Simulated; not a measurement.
# C3NOBH8, r2SCAN: a self-consistent calculation at fixed positions

Program: an electronic-structure code (development build), plane waves with its own PAW datasets. The system is an isolated atom, molecule or cluster in a periodic box.

## Input

Lengths are in Å, energies in eV and positions fractional. Keys for the starting density, mixing and convergence are left out.

```yaml
crystal:
  lattice:
    - [14.531458, 0.0, 0.0]
    - [0.0, 14.614312, 0.0]
    - [0.0, 0.0, 12.436698]
  atoms:
    - { symbol: C, position: [0.528373593, 0.519209695, 0.543676562] }
    - { symbol: "N", position: [0.515357295, 0.611864404, 0.590018935] }
    - { symbol: O, position: [0.540216359, 0.668373237, 0.499198471] }
    - { symbol: C, position: [0.608736171, 0.486008405, 0.558545327] }
    - { symbol: B, position: [0.451493626, 0.46047845, 0.483705275] }
    - { symbol: C, position: [0.396372752, 0.387143824, 0.542976865] }
    - { symbol: H, position: [0.445367569, 0.614900615, 0.595085909] }
    - { symbol: H, position: [0.490560389, 0.656288347, 0.443740937] }
    - { symbol: H, position: [0.620155945, 0.414648834, 0.537404024] }
    - { symbol: H, position: [0.666482409, 0.519914676, 0.608562118] }
    - { symbol: H, position: [0.443526417, 0.482448503, 0.389693225] }
    - { symbol: H, position: [0.425229593, 0.361823146, 0.610306775] }
    - { symbol: H, position: [0.370533835, 0.331626763, 0.485680274] }
    - { symbol: H, position: [0.333517591, 0.4256721, 0.573891356] }
kpoints:
  mp_grid: { grid: [1, 1, 1], shift: [0.0, 0.0, 0.0] }
magnetization:
  spin_polarized: false
scf:
  occupations: { method: gaussian, width: 0.03 }
  lower_state_search: "off"
hamiltonian:
  pseudopotentials: { kind: paw }
  xc: r2scan
basis:
  ecutwfc: 500
```

## Result

- Free energy: -1989.0743 eV per cell, -142.0767 eV per atom (its zero depends on the PAW datasets)
- Energy extrapolated to zero smearing: -1989.0743 eV per cell
- Valence electrons: 34
- k-points at the start of the run: 1
- Spin: not polarised

Electrons near each atom are the smooth valence density's integral over a sphere (radii in Å: C 1.06, N 1.02, O 0.95, B 1.15, H 0.66). The spheres may overlap, only waves up to 11 Å⁻¹ are summed, and the values aren't ionic charges.

| Atom | Electrons |
|---|---|
| C 1 | 4.78 |
| N 2 | 5.40 |
| O 3 | 5.87 |
| C 4 | 4.65 |
| B 5 | 3.44 |
| C 6 | 4.63 |
| H 7 | 0.99 |
| H 8 | 0.96 |
| H 9 | 0.88 |
| H 10 | 0.79 |
| H 11 | 0.78 |
| H 12 | 0.98 |
| H 13 | 0.81 |
| H 14 | 0.80 |

Long-wave Fourier components of the smooth valence density, as its integral over the cell times exp(-iG·r), in electrons:

| h k l | d, Å | Re | Im |
|---|---|---|---|
| 0 1 0 | 14.614 | -26.2 | 4.23 |
| 1 0 0 | 14.531 | -29.5 | 0.88 |
| 0 0 1 | 12.437 | -30.6 | 7.20 |
| 1 1 0 | 10.305 | 18.3 | -6.33 |
| 1 -1 0 | 10.305 | 26.6 | 4.09 |
| 0 1 1 | 9.471 | 22.8 | -9.76 |
| 0 1 -1 | 9.471 | 24.1 | 2.08 |
| 1 0 1 | 9.449 | 25.6 | -6.77 |
| 1 0 -1 | 9.449 | 27.5 | 5.17 |
| 1 1 1 | 7.935 | -14.3 | 9.90 |
| 1 1 -1 | 7.935 | -18.3 | 1.55 |
| 1 -1 1 | 7.935 | -23.8 | 1.74 |
| 1 -1 -1 | 7.935 | -24.2 | -9.27 |
| 0 2 0 | 7.307 | 9.67 | -3.29 |

This state isn't known to be the ground state.
